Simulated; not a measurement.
# Li2PbSiS4, r2SCAN: a self-consistent calculation at fixed positions

Program: an electronic-structure code (development build), plane waves with its own PAW datasets. The cell matches entry 2022291 of the Crystallography Open Database, at 0.990 times its volume per atom.

## Input

Lengths are in Å, energies in eV and positions fractional. Keys for the starting density, mixing and convergence are left out.

```yaml
crystal:
  lattice:
    - [-3.219979, 3.219979, 3.85358]
    - [3.219979, -3.219979, 3.85358]
    - [3.219979, 3.219979, -3.85358]
  atoms:
    - { symbol: Li, position: [0.75, 0.25, 0.5] }
    - { symbol: Li, position: [0.25, 0.75, 0.5] }
    - { symbol: Pb, position: [0.5, 0.5, 0.0] }
    - { symbol: Si, position: [0.0, 0.0, 0.0] }
    - { symbol: S, position: [0.34781, 0.34781, 0.38182] }
    - { symbol: S, position: [0.65219, 0.03401, 0.0] }
    - { symbol: S, position: [0.96599, 0.96599, 0.61818] }
    - { symbol: S, position: [0.03401, 0.65219, 0.0] }
kpoints:
  mp_grid: { grid: [4, 4, 4], shift: [0.0, 0.0, 0.0] }
magnetization:
  spin_polarized: false
scf:
  occupations: { method: tetrahedron }
  lower_state_search: "off"
hamiltonian:
  pseudopotentials: { kind: paw }
  xc: r2scan
basis:
  ecutwfc: 500
```

## Result

- Free energy: -16602.1821 eV per cell, -2075.2728 eV per atom (its zero depends on the PAW datasets)
- Valence electrons: 48
- k-points at the start of the run: 13
- Spin: not polarised

Electrons near each atom are the smooth valence density's integral over a sphere (radii in Å: Li 1.40, Pb 1.40, Si 1.40, S 1.32). The spheres may overlap, only waves up to 11 Å⁻¹ are summed, and the values aren't ionic charges.

| Atom | Electrons |
|---|---|
| Li 1 | 2.84 |
| Li 2 | 2.84 |
| Pb 3 | 11.77 |
| Si 4 | 4.14 |
| S 5 | 5.48 |
| S 6 | 5.48 |
| S 7 | 5.48 |
| S 8 | 5.48 |

Long-wave Fourier components of the smooth valence density, as its integral over the cell times exp(-iG·r), in electrons:

| h k l | d, Å | Re | Im |
|---|---|---|---|
| 0 1 0 | 4.942 | -4.64 | 0.00 |
| 0 1 -1 | 4.942 | -4.64 | 0.00 |
| 1 0 0 | 4.942 | -4.64 | 0.00 |
| 1 0 -1 | 4.942 | -4.64 | 0.00 |
| 0 0 1 | 4.554 | 10.1 | 0.00 |
| 1 -1 0 | 4.554 | 10.1 | 0.00 |
| 1 1 -1 | 3.854 | 0.83 | 0.00 |
| 1 -1 1 | 3.220 | 4.12 | 0.00 |
| 1 -1 -1 | 3.220 | 4.12 | 0.00 |
| 0 2 -1 | 2.942 | 11.4 | -8.30 |
| 1 1 0 | 2.942 | 11.4 | 8.30 |
| 1 1 -2 | 2.942 | 11.4 | 8.30 |
| 2 0 -1 | 2.942 | 11.4 | -8.30 |
| 0 1 1 | 2.698 | -7.29 | 4.68 |

This state isn't known to be the ground state.
